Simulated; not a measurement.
# Hg2Cs4S4, PBE: a self-consistent calculation at fixed positions

Program: an electronic-structure code (development build), plane waves with its own PAW datasets. The cell is a known structure type with other elements put in, then strained and with its atoms displaced. It was generated, and needn't be a real material.

## Input

Lengths are in Å, energies in eV and positions fractional. Keys for the starting density, mixing and convergence are left out.

```yaml
crystal:
  lattice:
    - [8.150441, 0.082754, 0.019865]
    - [0.104444, 10.226807, 0.083923]
    - [0.011434, 0.038274, 4.643288]
  atoms:
    - { symbol: Hg, position: [0.504603, 0.500312, 0.010156] }
    - { symbol: Hg, position: [0.004565, 0.999934, 0.005828] }
    - { symbol: Cs, position: [0.391545, 0.834248, 0.501212] }
    - { symbol: Cs, position: [0.60319, 0.168716, 0.506512] }
    - { symbol: Cs, position: [0.891982, 0.667455, 0.49914] }
    - { symbol: Cs, position: [0.105999, 0.336586, 0.507693] }
    - { symbol: S, position: [0.23415, 0.598181, 0.006037] }
    - { symbol: S, position: [0.778203, 0.413386, 0.992844] }
    - { symbol: S, position: [0.735068, 0.903189, 0.001365] }
    - { symbol: S, position: [0.266157, 0.093499, 1.9e-05] }
kpoints:
  mp_grid: { grid: [3, 2, 4], shift: [0.0, 0.5, 0.0] }
magnetization:
  spin_polarized: false
scf:
  occupations: { method: fermi_dirac }
  lower_state_search: "off"
hamiltonian:
  pseudopotentials: { kind: paw }
  xc: pbe
basis:
  ecutwfc: 420
```

## Result

- Free energy: -53926.8658 eV per cell, -5392.6866 eV per atom (its zero depends on the PAW datasets)
- Energy extrapolated to zero smearing: -53926.8658 eV per cell
- Valence electrons: 100
- k-points at the start of the run: 12
- Spin: not polarised

Electrons near each atom are the smooth valence density's integral over a sphere (radii in Å: Hg 1.40, Cs 1.40, S 1.32). The spheres may overlap, only waves up to 11 Å⁻¹ are summed, and the values aren't ionic charges.

| Atom | Electrons |
|---|---|
| Hg 1 | 18.63 |
| Hg 2 | 18.63 |
| Cs 3 | 6.69 |
| Cs 4 | 6.69 |
| Cs 5 | 6.69 |
| Cs 6 | 6.69 |
| S 7 | 5.24 |
| S 8 | 5.25 |
| S 9 | 5.23 |
| S 10 | 5.27 |

Long-wave Fourier components of the smooth valence density, as its integral over the cell times exp(-iG·r), in electrons:

| h k l | d, Å | Re | Im |
|---|---|---|---|
| 0 1 0 | 10.224 | -0.27 | 0.54 |
| 1 0 0 | 8.149 | 0.40 | -0.16 |
| 1 1 0 | 6.437 | 22.5 | -1.33 |
| 1 -1 0 | 6.310 | 22.8 | -1.32 |
| 0 2 0 | 5.112 | 29.0 | 0.01 |
| 0 0 1 | 4.643 | 28.2 | -1.14 |
| 1 2 0 | 4.371 | -4.31 | 0.68 |
| 1 -2 0 | 4.292 | 4.96 | -0.31 |
| 0 1 1 | 4.254 | 0.64 | 0.69 |
| 0 1 -1 | 4.202 | -0.51 | -0.05 |
| 2 0 0 | 4.075 | 18.8 | -0.95 |
| 1 0 1 | 4.042 | 0.16 | 0.45 |
| 1 0 -1 | 4.026 | 0.59 | -0.36 |
| 2 1 0 | 3.812 | -13.2 | -0.92 |

This state isn't known to be the ground state.
